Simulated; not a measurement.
# LiBi3, PBEsol: a self-consistent calculation at fixed positions

Program: an electronic-structure code (development build), plane waves with its own PAW datasets. The cell is a known structure type with other elements put in, at an estimated volume. It was generated, and needn't be a real material.

## Input

Lengths are in Å, energies in eV and positions fractional. Keys for the starting density, mixing and convergence are left out.

```yaml
crystal:
  lattice:
    - [4.484372, 0.0, 0.0]
    - [0.0, 4.484372, 0.0]
    - [0.0, 0.0, 4.484372]
  atoms:
    - { symbol: Li, position: [0.0, 0.0, 0.0] }
    - { symbol: Bi, position: [0.0, 0.5, 0.5] }
    - { symbol: Bi, position: [0.5, 0.0, 0.5] }
    - { symbol: Bi, position: [0.5, 0.5, 0.0] }
kpoints:
  mp_grid: { grid: [4, 4, 4], shift: [0.5, 0.5, 0.5] }
magnetization:
  spin_polarized: false
scf:
  occupations: { method: fermi_dirac, width: 0.1329 }
  lower_state_search: "off"
hamiltonian:
  pseudopotentials: { kind: paw }
  xc: pbesol
basis:
  ecutwfc: 420
```

## Result

- Free energy: -36928.7277 eV per cell, -9232.1819 eV per atom (its zero depends on the PAW datasets)
- Energy extrapolated to zero smearing: -36928.6827 eV per cell
- Valence electrons: 48
- k-points at the start of the run: 4
- Spin: not polarised

Electrons near each atom are the smooth valence density's integral over a sphere (radii in Å: Li 1.40, Bi 1.40). The spheres may overlap, only waves up to 11 Å⁻¹ are summed, and the values aren't ionic charges.

| Atom | Electrons |
|---|---|
| Li 1 | 2.60 |
| Bi 2 | 12.98 |
| Bi 3 | 12.98 |
| Bi 4 | 12.98 |

Long-wave Fourier components of the smooth valence density, as its integral over the cell times exp(-iG·r), in electrons:

| h k l | d, Å | Re | Im |
|---|---|---|---|
| 0 0 1 | 4.484 | -8.73 | 0.00 |
| 0 1 0 | 4.484 | -8.73 | 0.00 |
| 1 0 0 | 4.484 | -8.73 | 0.00 |
| 0 1 1 | 3.171 | -6.53 | 0.00 |
| 0 1 -1 | 3.171 | -6.53 | 0.00 |
| 1 0 1 | 3.171 | -6.53 | 0.00 |
| 1 0 -1 | 3.171 | -6.53 | 0.00 |
| 1 1 0 | 3.171 | -6.53 | 0.00 |
| 1 -1 0 | 3.171 | -6.53 | 0.00 |
| 1 1 1 | 2.589 | 21.4 | 0.00 |
| 1 1 -1 | 2.589 | 21.4 | 0.00 |
| 1 -1 1 | 2.589 | 21.4 | 0.00 |
| 1 -1 -1 | 2.589 | 21.4 | 0.00 |
| 0 0 2 | 2.242 | 17.5 | 0.00 |

This state isn't known to be the ground state.
